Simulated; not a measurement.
# LaO6F3, r2SCAN: a self-consistent calculation at fixed positions

Program: an electronic-structure code (development build), plane waves with its own PAW datasets. The cell is a known structure type with other elements put in, at an estimated volume. It was generated, and needn't be a real material.

## Input

Lengths are in Å, energies in eV and positions fractional. Keys for the starting density, mixing and convergence are left out.

```yaml
crystal:
  lattice:
    - [5.391543, 3.112808, 1.385754]
    - [-5.391543, 3.112808, 1.385754]
    - [0.0, -6.225616, 1.385754]
  atoms:
    - { symbol: La, position: [0.2723, 0.2723, 0.2723] }
    - { symbol: O, position: [0.5591, 0.15312, 0.15308] }
    - { symbol: O, position: [0.15308, 0.5591, 0.15312] }
    - { symbol: O, position: [0.15312, 0.15308, 0.5591] }
    - { symbol: O, position: [0.6049, 0.86067, 0.86063] }
    - { symbol: O, position: [0.86063, 0.6049, 0.86067] }
    - { symbol: O, position: [0.86067, 0.86063, 0.6049] }
    - { symbol: F, position: [0.4255, 0.88584, 0.88586] }
    - { symbol: F, position: [0.88586, 0.4255, 0.88584] }
    - { symbol: F, position: [0.88584, 0.88586, 0.4255] }
kpoints:
  mp_grid: { grid: [5, 5, 5], shift: [0.0, 0.0, 0.0] }
magnetization:
  spin_polarized: false
scf:
  occupations: { method: tetrahedron }
  lower_state_search: "off"
hamiltonian:
  pseudopotentials: { kind: paw }
  xc: r2scan
basis:
  ecutwfc: 500
```

## Result

- Free energy: -12074.6839 eV per cell, -1207.4684 eV per atom (its zero depends on the PAW datasets)
- Valence electrons: 68
- k-points at the start of the run: 23
- Spin: not polarised

Electrons near each atom are the smooth valence density's integral over a sphere (radii in Å: La 1.40, O 0.95, F 0.96). The spheres may overlap, only waves up to 11 Å⁻¹ are summed, and the values aren't ionic charges.

| Atom | Electrons |
|---|---|
| La 1 | 8.02 |
| O 2 | 6.05 |
| O 3 | 6.05 |
| O 4 | 6.05 |
| O 5 | 5.95 |
| O 6 | 5.95 |
| O 7 | 5.95 |
| F 8 | 7.37 |
| F 9 | 7.37 |
| F 10 | 7.37 |

Long-wave Fourier components of the smooth valence density, as its integral over the cell times exp(-iG·r), in electrons:

| h k l | d, Å | Re | Im |
|---|---|---|---|
| 0 1 -1 | 5.391 | 3.05 | 0.00 |
| 1 0 -1 | 5.391 | 3.05 | 0.00 |
| 1 -1 0 | 5.391 | 3.05 | 0.00 |
| 0 0 1 | 3.798 | 6.11 | 3.68 |
| 0 1 0 | 3.798 | 6.11 | 3.68 |
| 1 0 0 | 3.798 | 6.11 | 3.68 |
| 1 1 -2 | 3.113 | -11.8 | 4.85 |
| 1 -2 1 | 3.113 | -11.8 | 4.85 |
| 2 -1 -1 | 3.113 | -11.8 | -4.85 |
| 1 -1 1 | 3.105 | -24.6 | -2.87 |
| 1 -1 -1 | 3.105 | -24.6 | 2.87 |
| 1 1 -1 | 3.105 | -24.6 | -2.87 |
| 0 2 -2 | 2.696 | 19.2 | -0.01 |
| 2 0 -2 | 2.696 | 19.2 | 0.01 |

This state isn't known to be the ground state.
